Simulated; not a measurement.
# Rh4Ti4As4, r2SCAN: a self-consistent calculation at fixed positions

Program: an electronic-structure code (development build), plane waves with its own PAW datasets. The cell matches entry 1008991 of the Crystallography Open Database, at 1.016 times its volume per atom.

## Input

Lengths are in Å, energies in eV and positions fractional. Keys for the starting density, mixing and convergence are left out.

```yaml
crystal:
  lattice:
    - [6.367707, 0.0, 0.0]
    - [0.0, 3.836307, 0.0]
    - [0.0, 0.0, 7.427316]
  atoms:
    - { symbol: Rh, position: [0.855, 0.25, 0.064] }
    - { symbol: Rh, position: [0.645, 0.75, 0.564] }
    - { symbol: Rh, position: [0.355, 0.25, 0.436] }
    - { symbol: Rh, position: [0.145, 0.75, 0.936] }
    - { symbol: Ti, position: [0.972, 0.25, 0.684] }
    - { symbol: Ti, position: [0.528, 0.75, 0.184] }
    - { symbol: Ti, position: [0.472, 0.25, 0.816] }
    - { symbol: Ti, position: [0.028, 0.75, 0.316] }
    - { symbol: As, position: [0.243, 0.25, 0.122] }
    - { symbol: As, position: [0.257, 0.75, 0.622] }
    - { symbol: As, position: [0.743, 0.25, 0.378] }
    - { symbol: As, position: [0.757, 0.75, 0.878] }
kpoints:
  mp_grid: { grid: [3, 5, 3], shift: [0.5, 0.5, 0.0] }
magnetization:
  spin_polarized: false
scf:
  occupations: { method: fermi_dirac }
  lower_state_search: "off"
hamiltonian:
  pseudopotentials: { kind: paw }
  xc: r2scan
basis:
  ecutwfc: 500
```

## Result

- Free energy: -55148.4463 eV per cell, -4595.7039 eV per atom (its zero depends on the PAW datasets)
- Energy extrapolated to zero smearing: -55148.3830 eV per cell
- Valence electrons: 176
- k-points at the start of the run: 12
- Spin: not polarised

Electrons near each atom are the smooth valence density's integral over a sphere (radii in Å: Rh 1.40, Ti 1.40, As 1.40). The spheres may overlap, only waves up to 11 Å⁻¹ are summed, and the values aren't ionic charges.

| Atom | Electrons |
|---|---|
| Rh 1 | 16.62 |
| Rh 2 | 16.62 |
| Rh 3 | 16.62 |
| Rh 4 | 16.62 |
| Ti 5 | 10.83 |
| Ti 6 | 10.83 |
| Ti 7 | 10.83 |
| Ti 8 | 10.83 |
| As 9 | 14.65 |
| As 10 | 14.65 |
| As 11 | 14.65 |
| As 12 | 14.65 |

Long-wave Fourier components of the smooth valence density, as its integral over the cell times exp(-iG·r), in electrons:

| h k l | d, Å | Re | Im |
|---|---|---|---|
| 1 0 1 | 4.834 | 18.1 | 0.00 |
| 1 0 -1 | 4.834 | 18.1 | 0.00 |
| 0 0 2 | 3.714 | 13.7 | 0.00 |
| 0 1 1 | 3.409 | -19.5 | 0.00 |
| 0 1 -1 | 3.409 | 19.5 | 0.00 |
| 1 0 2 | 3.208 | -12.1 | 0.00 |
| 1 0 -2 | 3.208 | 12.1 | 0.00 |
| 2 0 0 | 3.184 | -24.3 | 0.00 |
| 1 1 1 | 3.005 | 0.30 | 0.00 |
| 1 1 -1 | 3.005 | 0.30 | 0.00 |
| 1 -1 1 | 3.005 | -0.30 | 0.00 |
| 1 -1 -1 | 3.005 | -0.30 | 0.00 |
| 2 0 1 | 2.926 | 4.63 | 0.00 |
| 2 0 -1 | 2.926 | -4.63 | 0.00 |

This state isn't known to be the ground state.
